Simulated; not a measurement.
# Ca2H2NI, r2SCAN: a self-consistent calculation at fixed positions

Program: an electronic-structure code (development build), plane waves with its own PAW datasets. The cell is a crystal's, with a point defect. It was generated, and needn't be a real material.

## Input

Lengths are in Å, energies in eV and positions fractional. Keys for the starting density, mixing and convergence are left out.

```yaml
crystal:
  lattice:
    - [3.760219, 0.00082, -0.023019]
    - [0.00082, 3.781021, 0.060786]
    - [-0.050556, 0.133502, 8.195432]
  atoms:
    - { symbol: Ca, position: [0.002104, 0.49683, 0.153319] }
    - { symbol: Ca, position: [0.500928, 0.000563, 0.848956] }
    - { symbol: H, position: [0.002684, 0.000668, 0.999244] }
    - { symbol: H, position: [0.495194, 0.505437, 0.996625] }
    - { symbol: "N", position: [0.003774, 0.509452, 0.678596] }
    - { symbol: I, position: [0.509782, 0.998382, 0.320959] }
kpoints:
  mp_grid: { grid: [5, 5, 3], shift: [0.5, 0.5, 0.5] }
magnetization:
  spin_polarized: false
scf:
  occupations: { method: fermi_dirac }
  lower_state_search: "off"
hamiltonian:
  pseudopotentials: { kind: paw }
  xc: r2scan
basis:
  ecutwfc: 500
```

## Result

- Free energy: -11588.4406 eV per cell, -1931.4068 eV per atom (its zero depends on the PAW datasets)
- Energy extrapolated to zero smearing: -11588.3348 eV per cell
- Valence electrons: 44
- k-points at the start of the run: 38
- Spin: not polarised

Electrons near each atom are the smooth valence density's integral over a sphere (radii in Å: Ca 1.40, H 0.66, N 1.02, I 1.40). The spheres may overlap, only waves up to 11 Å⁻¹ are summed, and the values aren't ionic charges.

| Atom | Electrons |
|---|---|
| Ca 1 | 8.55 |
| Ca 2 | 8.36 |
| H 3 | 0.69 |
| H 4 | 0.69 |
| N 5 | 4.23 |
| I 6 | 15.23 |

Long-wave Fourier components of the smooth valence density, as its integral over the cell times exp(-iG·r), in electrons:

| h k l | d, Å | Re | Im |
|---|---|---|---|
| 0 0 1 | 8.192 | 3.46 | -9.89 |
| 0 0 2 | 4.096 | -13.2 | 6.62 |
| 0 1 0 | 3.780 | 8.09 | 0.22 |
| 1 0 0 | 3.760 | -8.03 | 0.55 |
| 0 1 1 | 3.475 | -3.41 | -3.65 |
| 1 0 -1 | 3.433 | 2.57 | -3.71 |
| 1 0 1 | 3.401 | 3.77 | 3.03 |
| 0 1 -1 | 3.390 | -2.98 | 3.20 |
| 0 1 2 | 2.824 | -3.97 | 19.8 |
| 1 0 -2 | 2.787 | 4.50 | 19.4 |
| 1 0 2 | 2.753 | 3.26 | -19.8 |
| 0 1 -2 | 2.734 | -3.83 | -19.4 |
| 0 0 3 | 2.731 | 3.41 | 1.91 |
| 1 1 0 | 2.667 | -20.5 | 0.70 |

This state isn't known to be the ground state.
